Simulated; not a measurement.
# Hg2Ba2Bi2, revPBE: a self-consistent calculation at fixed positions

Program: an electronic-structure code (development build), plane waves with its own PAW datasets. The cell is a known structure type with other elements put in, at an estimated volume. It was generated, and needn't be a real material.

## Input

Lengths are in Å, energies in eV and positions fractional. Keys for the starting density, mixing and convergence are left out.

```yaml
crystal:
  lattice:
    - [4.984203, 0.0, 0.0]
    - [-2.492101, 4.316451, 0.0]
    - [0.0, 0.0, 9.96533]
  atoms:
    - { symbol: Hg, position: [0.3333, 0.6667, 0.25] }
    - { symbol: Hg, position: [0.6666, 0.3333, 0.75] }
    - { symbol: Ba, position: [0.0, 0.0, 0.0] }
    - { symbol: Ba, position: [0.0, 0.0, 0.5] }
    - { symbol: Bi, position: [0.3333, 0.6667, 0.75] }
    - { symbol: Bi, position: [0.6666, 0.3333, 0.25] }
kpoints:
  mp_grid: { grid: [4, 4, 2], shift: [0.0, 0.0, 0.5] }
magnetization:
  spin_polarized: false
scf:
  occupations: { method: fermi_dirac }
  lower_state_search: "off"
hamiltonian:
  pseudopotentials: { kind: paw }
  xc: revpbe
basis:
  ecutwfc: 420
```

## Result

- Free energy: -64379.0501 eV per cell, -10729.8417 eV per atom (its zero depends on the PAW datasets)
- Energy extrapolated to zero smearing: -64378.9788 eV per cell
- Valence electrons: 90
- k-points at the start of the run: 7
- Spin: not polarised

Electrons near each atom are the smooth valence density's integral over a sphere (radii in Å: Hg 1.40, Ba 1.40, Bi 1.40). The spheres may overlap, only waves up to 11 Å⁻¹ are summed, and the values aren't ionic charges.

| Atom | Electrons |
|---|---|
| Hg 1 | 18.65 |
| Hg 2 | 18.65 |
| Ba 3 | 7.34 |
| Ba 4 | 7.34 |
| Bi 5 | 12.94 |
| Bi 6 | 12.94 |

Long-wave Fourier components of the smooth valence density, as its integral over the cell times exp(-iG·r), in electrons:

| h k l | d, Å | Re | Im |
|---|---|---|---|
| 0 0 2 | 4.983 | -43.9 | 0.00 |
| 0 1 0 | 4.316 | -15.3 | 0.00 |
| 1 0 0 | 4.316 | -15.3 | -0.01 |
| 1 -1 0 | 4.316 | -15.3 | -0.01 |
| 0 1 1 | 3.961 | 8.50 | 0.00 |
| 0 1 -1 | 3.961 | -8.50 | 0.00 |
| 1 0 1 | 3.961 | -8.50 | 0.00 |
| 1 0 -1 | 3.961 | 8.50 | 0.00 |
| 1 -1 1 | 3.961 | 8.50 | 0.00 |
| 1 -1 -1 | 3.961 | -8.50 | 0.00 |
| 0 1 2 | 3.263 | 29.7 | 0.00 |
| 0 1 -2 | 3.263 | 29.7 | 0.00 |
| 1 0 2 | 3.263 | 29.7 | 0.01 |
| 1 0 -2 | 3.263 | 29.7 | 0.01 |

This state isn't known to be the ground state.
